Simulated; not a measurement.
# Pt4Hg2Se6, a composed functional: a self-consistent calculation at fixed positions

Program: an electronic-structure code (development build), plane waves with its own PAW datasets. The cell is a known structure type with other elements put in, at an estimated volume, with no exact symmetry. It was generated, and needn't be a real material.

## Input

Lengths are in Å, energies in eV and positions fractional. Keys for the starting density, mixing and convergence are left out.

```yaml
crystal:
  lattice:
    - [7.29650054, -0.16443225, -0.0056161]
    - [-0.16443225, 7.23284742, 0.10239028]
    - [-0.00404777, 0.07379297, 5.21661654]
  atoms:
    - { symbol: Pt, position: [0.010128, 0.006211, 0.008611] }
    - { symbol: Pt, position: [0.479317, 0.998935, 0.968196] }
    - { symbol: Pt, position: [0.993583, 0.509742, 0.008688] }
    - { symbol: Pt, position: [0.517869, 0.516286, 0.010018] }
    - { symbol: Hg, position: [0.333319, 0.636752, 0.395072] }
    - { symbol: Hg, position: [0.691443, 0.347238, 0.620427] }
    - { symbol: Se, position: [0.831491, 0.194401, 0.245722] }
    - { symbol: Se, position: [0.815195, 0.656065, 0.234912] }
    - { symbol: Se, position: [0.361736, 0.199148, 0.24439] }
    - { symbol: Se, position: [0.17296, 0.809433, 0.787944] }
    - { symbol: Se, position: [0.658858, 0.836344, 0.729152] }
    - { symbol: Se, position: [0.18325, 0.346117, 0.708363] }
kpoints:
  mp_grid: { grid: [3, 3, 4], shift: [0.0, 0.0, 0.0] }
magnetization:
  spin_polarized: false
scf:
  occupations: { method: cold, width: 0.0759 }
  lower_state_search: "off"
hamiltonian:
  pseudopotentials: { kind: paw }
  xc: { exchange: { rpbe: 0.71, slater: 0.29 }, correlation: vwn5 }
basis:
  ecutwfc: 420
```

## Result

- Free energy: -110538.1722 eV per cell, -9211.5144 eV per atom (its zero depends on the PAW datasets)
- Energy extrapolated to zero smearing: -110538.1741 eV per cell
- Valence electrons: 208
- k-points at the start of the run: 19
- Spin: not polarised

Electrons near each atom are the smooth valence density's integral over a sphere (radii in Å: Pt 1.40, Hg 1.40, Se 1.40). The spheres may overlap, only waves up to 11 Å⁻¹ are summed, and the values aren't ionic charges.

| Atom | Electrons |
|---|---|
| Pt 1 | 17.08 |
| Pt 2 | 17.16 |
| Pt 3 | 17.25 |
| Pt 4 | 16.82 |
| Hg 5 | 18.60 |
| Hg 6 | 18.61 |
| Se 7 | 15.14 |
| Se 8 | 15.39 |
| Se 9 | 15.06 |
| Se 10 | 15.18 |
| Se 11 | 15.14 |
| Se 12 | 14.93 |

Long-wave Fourier components of the smooth valence density, as the integral over the cell of the density times exp(-iG·r), in electrons:

| h k l | d, Å | Re | Im |
|---|---|---|---|
| 1 0 0 | 7.291 | -7.04 | 1.53 |
| 0 1 0 | 7.225 | -16.1 | -0.42 |
| 1 -1 0 | 5.252 | -4.79 | -1.07 |
| 0 0 1 | 5.215 | 34.3 | 0.76 |
| 1 1 0 | 5.020 | 6.02 | -3.25 |
| 0 1 1 | 4.287 | 6.07 | 12.7 |
| 1 0 -1 | 4.243 | 4.78 | 1.16 |
| 1 0 1 | 4.240 | 19.1 | -1.92 |
| 0 1 -1 | 4.173 | 25.9 | -0.30 |
| 1 -1 -1 | 3.740 | 12.8 | -5.64 |
| 1 -1 1 | 3.663 | -0.06 | -19.8 |
| 1 1 1 | 3.652 | -13.5 | -8.37 |
| 2 0 0 | 3.645 | -4.52 | 3.75 |
| 0 2 0 | 3.613 | 0.75 | -1.55 |

This state isn't known to be the ground state.
